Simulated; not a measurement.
# O4I2V2, a composed functional: a self-consistent calculation at fixed positions

Program: an electronic-structure code (development build), plane waves with its own PAW datasets. The cell is a known structure type with other elements put in, at an estimated volume. It was generated, and needn't be a real material.

## Input

Lengths are in Å, energies in eV and positions fractional. Keys for the starting density, mixing and convergence are left out.

```yaml
crystal:
  lattice:
    - [2.87744886, 4.98388439, 0.0]
    - [-2.87744886, 4.98388439, 0.0]
    - [-2.87744886, 1.66129115, 4.94498424]
  atoms:
    - { symbol: O, position: [0.5, 0.5, 0.0] }
    - { symbol: O, position: [0.0, 0.5, 0.0] }
    - { symbol: O, position: [0.5, 0.0, 0.0] }
    - { symbol: O, position: [0.5, 0.0, 0.5] }
    - { symbol: I, position: [0.123, 0.754, 0.369] }
    - { symbol: I, position: [0.877, 0.246, 0.631] }
    - { symbol: V, position: [0.381, 0.238, 0.143] }
    - { symbol: V, position: [0.619, 0.762, 0.857] }
kpoints:
  mp_grid: { grid: [4, 4, 4], shift: [0.0, 0.0, 0.0] }
magnetization:
  spin_polarized: false
scf:
  occupations: { method: fermi_dirac }
  lower_state_search: "off"
hamiltonian:
  pseudopotentials: { kind: paw }
  xc:
    exchange: { pbe: { weight: 1.0, kappa: 0.728, mu: 0.2317 } }
    correlation: pbe
basis:
  ecutwfc: 420
```

## Result

- Free energy: -23149.0588 eV per cell, -2893.6324 eV per atom (its zero depends on the PAW datasets)
- Energy extrapolated to zero smearing: -23148.9332 eV per cell
- Valence electrons: 84
- k-points at the start of the run: 13
- Spin: not polarised

Electrons near each atom are the smooth valence density's integral over a sphere (radii in Å: O 0.95, I 1.40, V 1.40). The spheres may overlap, only waves up to 11 Å⁻¹ are summed, and the values aren't ionic charges.

| Atom | Electrons |
|---|---|
| O 1 | 5.69 |
| O 2 | 5.69 |
| O 3 | 5.69 |
| O 4 | 5.74 |
| I 5 | 14.99 |
| I 6 | 14.99 |
| V 7 | 13.68 |
| V 8 | 13.68 |

Long-wave Fourier components of the smooth valence density, as its integral over the cell times exp(-iG·r), in electrons:

| h k l | d, Å | Re | Im |
|---|---|---|---|
| 0 0 1 | 4.945 | 5.26 | 0.00 |
| 0 1 1 | 4.724 | -6.53 | 0.00 |
| 1 0 0 | 4.724 | -6.53 | 0.00 |
| 1 1 0 | 4.724 | -6.53 | 0.00 |
| 1 1 1 | 4.137 | 2.10 | 0.00 |
| 0 1 0 | 4.137 | 2.10 | 0.00 |
| 1 0 -1 | 4.137 | 2.10 | 0.00 |
| 0 1 2 | 2.975 | -36.0 | 0.00 |
| 1 0 1 | 2.975 | -36.0 | 0.00 |
| 1 1 -1 | 2.975 | -36.0 | 0.00 |
| 1 2 1 | 2.877 | 35.2 | 0.00 |
| 2 1 0 | 2.877 | 35.2 | 0.00 |
| 1 -1 -1 | 2.877 | 35.2 | 0.00 |
| 1 0 -2 | 2.549 | -8.89 | 0.00 |

This state isn't known to be the ground state.
